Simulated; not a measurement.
# Rb2Ag6Se4, revPBE: a self-consistent calculation at fixed positions

Program: an electronic-structure code (development build), plane waves with its own PAW datasets. The cell is a known structure type with other elements put in, at an estimated volume. It was generated, and needn't be a real material.

## Input

Lengths are in Å, energies in eV and positions fractional. Keys for the starting density, mixing and convergence are left out.

```yaml
crystal:
  lattice:
    - [0.0, 4.374808, 0.0]
    - [8.246232, -2.187404, 0.0]
    - [3.445272, 0.0, -8.272662]
  atoms:
    - { symbol: Rb, position: [0.1369, 0.2738, 0.9542] }
    - { symbol: Rb, position: [0.8631, 0.7262, 0.0458] }
    - { symbol: Ag, position: [0.5903, 0.1806, 0.3615] }
    - { symbol: Ag, position: [0.4097, 0.8194, 0.6385] }
    - { symbol: Se, position: [0.522, 0.044, 0.7704] }
    - { symbol: Se, position: [0.478, 0.956, 0.2296] }
    - { symbol: Ag, position: [0.0566, 0.1132, 0.6005] }
    - { symbol: Ag, position: [0.9434, 0.8868, 0.3995] }
    - { symbol: Se, position: [0.1945, 0.389, 0.3152] }
    - { symbol: Se, position: [0.8055, 0.611, 0.6848] }
    - { symbol: Ag, position: [0.6891, 0.3782, 0.5585] }
    - { symbol: Ag, position: [0.3109, 0.6218, 0.4415] }
kpoints:
  mp_grid: { grid: [4, 3, 2], shift: [0.0, 0.0, 0.5] }
magnetization:
  spin_polarized: false
scf:
  occupations: { method: fermi_dirac }
  lower_state_search: "off"
hamiltonian:
  pseudopotentials: { kind: paw }
  xc: revpbe
basis:
  ecutwfc: 420
```

## Result

- Free energy: -74020.0006 eV per cell, -6168.3334 eV per atom (its zero depends on the PAW datasets)
- Energy extrapolated to zero smearing: -74019.9943 eV per cell
- Valence electrons: 196
- k-points at the start of the run: 12
- Spin: not polarised

Electrons near each atom are the smooth valence density's integral over a sphere (radii in Å: Rb 1.40, Ag 1.40, Se 1.40). The spheres may overlap, only waves up to 11 Å⁻¹ are summed, and the values aren't ionic charges.

| Atom | Electrons |
|---|---|
| Rb 1 | 7.47 |
| Rb 2 | 7.47 |
| Ag 3 | 18.10 |
| Ag 4 | 18.10 |
| Se 5 | 15.11 |
| Se 6 | 15.11 |
| Ag 7 | 18.13 |
| Ag 8 | 18.13 |
| Se 9 | 15.05 |
| Se 10 | 15.05 |
| Ag 11 | 18.09 |
| Ag 12 | 18.09 |

Long-wave Fourier components of the smooth valence density, as its integral over the cell times exp(-iG·r), in electrons:

| h k l | d, Å | Re | Im |
|---|---|---|---|
| 0 0 1 | 8.273 | -78.4 | 0.00 |
| 0 1 0 | 7.612 | 19.9 | 0.00 |
| 0 1 1 | 7.132 | -4.05 | 0.00 |
| 0 1 -1 | 4.763 | 10.2 | 0.00 |
| 0 1 2 | 4.416 | -9.22 | 0.00 |
| 1 0 0 | 4.205 | -17.8 | 0.00 |
| 1 -1 0 | 4.205 | -17.8 | 0.00 |
| 0 0 2 | 4.136 | -6.73 | 0.00 |
| 0 2 1 | 4.109 | 23.2 | 0.00 |
| 1 0 1 | 3.920 | -10.3 | 0.00 |
| 1 -1 -1 | 3.920 | -10.3 | 0.00 |
| 0 2 0 | 3.806 | 2.16 | 0.00 |
| 1 0 -1 | 3.597 | 17.8 | 0.00 |
| 1 -1 1 | 3.597 | 17.8 | 0.00 |

This state isn't known to be the ground state.
